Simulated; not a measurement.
# MnZn15O16, LDA: a self-consistent calculation at fixed positions

Program: an electronic-structure code (development build), plane waves with its own PAW datasets. The cell is a crystal's, with a point defect. It was generated, and needn't be a real material.

## Input

Lengths are in Å, energies in eV and positions fractional. Keys for the starting density, mixing and convergence are left out.

```yaml
crystal:
  lattice:
    - [6.53095247, 0.0, 0.0]
    - [-3.26547624, 5.65597075, 0.0]
    - [0.0, 0.0, 10.54748825]
  atoms:
    - { symbol: Mn, position: [0.166666667, 0.833333333, 0.0], spin: 4.0 }
    - { symbol: Zn, position: [0.166666667, 0.833333333, 0.5] }
    - { symbol: Zn, position: [0.166666667, 0.333333333, 0.0] }
    - { symbol: Zn, position: [0.166666667, 0.333333333, 0.5] }
    - { symbol: Zn, position: [0.666666667, 0.833333333, 0.0] }
    - { symbol: Zn, position: [0.666666667, 0.833333333, 0.5] }
    - { symbol: Zn, position: [0.666666667, 0.333333333, 0.0] }
    - { symbol: Zn, position: [0.666666667, 0.333333333, 0.5] }
    - { symbol: Zn, position: [0.333333333, 0.666666667, 0.25] }
    - { symbol: Zn, position: [0.333333333, 0.666666667, 0.75] }
    - { symbol: Zn, position: [0.333333333, 0.166666667, 0.25] }
    - { symbol: Zn, position: [0.333333333, 0.166666667, 0.75] }
    - { symbol: Zn, position: [0.833333333, 0.666666667, 0.25] }
    - { symbol: Zn, position: [0.833333333, 0.666666667, 0.75] }
    - { symbol: Zn, position: [0.833333333, 0.166666667, 0.25] }
    - { symbol: Zn, position: [0.833333333, 0.166666667, 0.75] }
    - { symbol: O, position: [0.166666667, 0.833333333, 0.1895] }
    - { symbol: O, position: [0.166666667, 0.833333333, 0.6895] }
    - { symbol: O, position: [0.166666667, 0.333333333, 0.1895] }
    - { symbol: O, position: [0.166666667, 0.333333333, 0.6895] }
    - { symbol: O, position: [0.666666667, 0.833333333, 0.1895] }
    - { symbol: O, position: [0.666666667, 0.833333333, 0.6895] }
    - { symbol: O, position: [0.666666667, 0.333333333, 0.1895] }
    - { symbol: O, position: [0.666666667, 0.333333333, 0.6895] }
    - { symbol: O, position: [0.333333333, 0.666666667, 0.4395] }
    - { symbol: O, position: [0.333333333, 0.666666667, 0.9395] }
    - { symbol: O, position: [0.333333333, 0.166666667, 0.4395] }
    - { symbol: O, position: [0.333333333, 0.166666667, 0.9395] }
    - { symbol: O, position: [0.833333333, 0.666666667, 0.4395] }
    - { symbol: O, position: [0.833333333, 0.666666667, 0.9395] }
    - { symbol: O, position: [0.833333333, 0.166666667, 0.4395] }
    - { symbol: O, position: [0.833333333, 0.166666667, 0.9395] }
kpoints:
  mp_grid: { grid: [3, 3, 2], shift: [0.0, 0.0, 0.5] }
magnetization:
  spin_polarized: true
scf:
  occupations: { method: fermi_dirac, width: 0.0182 }
hamiltonian:
  pseudopotentials: { kind: paw }
  xc: lda
basis:
  ecutwfc: 420
total_charge: 1
```

## Result

- Free energy: -61432.0825 eV per cell, -1919.7526 eV per atom (its zero depends on the PAW datasets)
- Energy extrapolated to zero smearing: -61432.0749 eV per cell
- Valence electrons: 290
- k-points at the start of the run: 4
- Spin: collinear

Electrons near each atom are the smooth valence density's integral over a sphere (radii in Å: Mn 1.40, Zn 1.40, O 0.95). The spheres may overlap, only waves up to 11 Å⁻¹ are summed, and the values aren't ionic charges. The spin moments are the program's own, from other spheres that don't overlap.

| Atom | Electrons | Spin moment, μB |
|---|---|---|
| Mn 1 | 14.55 | 3.32 |
| Zn 2 | 11.73 | 0.00 |
| Zn 3 | 11.73 | 0.00 |
| Zn 4 | 11.72 | 0.00 |
| Zn 5 | 11.73 | 0.00 |
| Zn 6 | 11.72 | 0.00 |
| Zn 7 | 11.73 | 0.00 |
| Zn 8 | 11.72 | 0.00 |
| Zn 9 | 11.73 | 0.00 |
| Zn 10 | 11.73 | 0.00 |
| Zn 11 | 11.73 | 0.00 |
| Zn 12 | 11.73 | 0.00 |
| Zn 13 | 11.73 | 0.00 |
| Zn 14 | 11.73 | 0.00 |
| Zn 15 | 11.74 | 0.00 |
| Zn 16 | 11.75 | 0.00 |
| O 17 | 5.65 | 0.04 |
| O 18 | 5.65 | -0.01 |
| O 19 | 5.65 | -0.01 |
| O 20 | 5.65 | -0.01 |
| O 21 | 5.65 | -0.01 |
| O 22 | 5.65 | -0.01 |
| O 23 | 5.65 | -0.01 |
| O 24 | 5.65 | -0.01 |
| O 25 | 5.65 | -0.01 |
| O 26 | 5.65 | 0.02 |
| O 27 | 5.65 | -0.01 |
| O 28 | 5.65 | 0.02 |
| O 29 | 5.65 | -0.01 |
| O 30 | 5.65 | 0.02 |
| O 31 | 5.65 | 0.00 |
| O 32 | 5.65 | -0.01 |

Long-wave Fourier components of the smooth valence density, as its integral over the cell times exp(-iG·r), in electrons:

| h k l | d, Å | Re | Im |
|---|---|---|---|
| 0 0 1 | 10.547 | 2.70 | -0.01 |
| 0 1 0 | 5.656 | 1.28 | 2.13 |
| 1 0 0 | 5.656 | 1.28 | -2.13 |
| 1 -1 0 | 5.656 | -1.28 | -2.13 |
| 0 0 2 | 5.274 | 2.41 | -0.06 |
| 1 -1 1 | 4.984 | -1.22 | -2.11 |
| 1 -1 -1 | 4.984 | -1.26 | -2.06 |
| 0 1 1 | 4.984 | 1.22 | 2.11 |
| 0 1 -1 | 4.984 | 1.26 | 2.06 |
| 1 0 1 | 4.984 | 1.26 | -2.06 |
| 1 0 -1 | 4.984 | 1.22 | -2.11 |
| 0 1 2 | 3.857 | 1.12 | 1.94 |
| 0 1 -2 | 3.857 | 1.12 | 1.87 |
| 1 0 2 | 3.857 | 1.12 | -1.87 |

This state isn't known to be the ground state.
